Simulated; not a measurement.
# Mg2C2O6, Hartree-Fock: a self-consistent calculation at fixed positions

Program: an electronic-structure code (development build), plane waves with its own PAW datasets. The cell is strained, with displaced atoms. It was generated, and needn't be a real material.

## Input

Lengths are in Å, energies in eV and positions fractional. Keys for the starting density, mixing and convergence are left out.

```yaml
crystal:
  lattice:
    - [2.347315, 4.118777, -0.035751]
    - [-2.375635, 4.135127, 0.062231]
    - [-0.096408, -2.734786, 5.06615]
  atoms:
    - { symbol: Mg, position: [0.019646, 0.988812, 0.001423] }
    - { symbol: Mg, position: [0.512261, 0.493492, 0.495721] }
    - { symbol: C, position: [0.241963, 0.253744, 0.740468] }
    - { symbol: C, position: [0.752231, 0.763344, 0.237833] }
    - { symbol: O, position: [0.546108, 0.958883, 0.755722] }
    - { symbol: O, position: [0.259889, 0.510389, 0.742762] }
    - { symbol: O, position: [0.993372, 0.244883, 0.754763] }
    - { symbol: O, position: [0.455197, 0.059533, 0.247665] }
    - { symbol: O, position: [0.740831, 0.469124, 0.241472] }
    - { symbol: O, position: [0.013413, 0.761284, 0.236232] }
kpoints:
  mp_grid: { grid: [3, 3, 2], shift: [0, 0, 0] }
magnetization:
  spin_polarized: false
scf:
  occupations: { method: fermi_dirac }
hamiltonian:
  pseudopotentials: { kind: paw }
  xc: hf
basis:
  ecutwfc: 420
```

## Result

The hybrid ran on the mesh above. Its free energy and density were then corrected to a 5×5×4 mesh, by adding the change that a PBE run showed between the two meshes.

- Free energy: -7681.0530 eV per cell, -768.1053 eV per atom (its zero depends on the PAW datasets)
- Valence electrons: 64
- k-points at the start of the run: 10
- Spin: not polarised

Electrons near each atom are the smooth valence density's integral over a sphere (radii in Å: Mg 1.40, C 1.06, O 0.95). The spheres may overlap, only waves up to 11 Å⁻¹ are summed, and the values aren't ionic charges.

| Atom | Electrons |
|---|---|
| Mg 1 | 9.31 |
| Mg 2 | 9.23 |
| C 3 | 5.74 |
| C 4 | 5.17 |
| O 5 | 5.95 |
| O 6 | 6.12 |
| O 7 | 6.17 |
| O 8 | 5.96 |
| O 9 | 5.90 |
| O 10 | 6.15 |

Long-wave Fourier components of the smooth valence density, as its integral over the cell times exp(-iG·r), in electrons:

| h k l | d, Å | Re | Im |
|---|---|---|---|
| 0 0 1 | 5.072 | 1.03 | -0.23 |
| 0 1 0 | 4.007 | 0.28 | -1.08 |
| 1 1 -1 | 3.977 | -0.83 | 1.10 |
| 1 0 0 | 3.914 | -0.22 | -0.49 |
| 1 0 -1 | 3.650 | 4.39 | -0.96 |
| 1 1 0 | 3.637 | 3.61 | 0.15 |
| 0 1 -1 | 3.557 | 5.44 | 1.50 |
| 0 1 1 | 2.848 | 22.4 | 1.04 |
| 1 1 -2 | 2.788 | 22.1 | -1.51 |
| 1 0 1 | 2.739 | 22.7 | -0.53 |
| 0 0 2 | 2.536 | -14.0 | -1.27 |
| 1 0 -2 | 2.480 | 0.18 | 0.94 |
| 1 1 1 | 2.457 | 0.40 | -1.29 |
| 0 1 -2 | 2.401 | -0.96 | 0.77 |

This state isn't known to be the ground state.
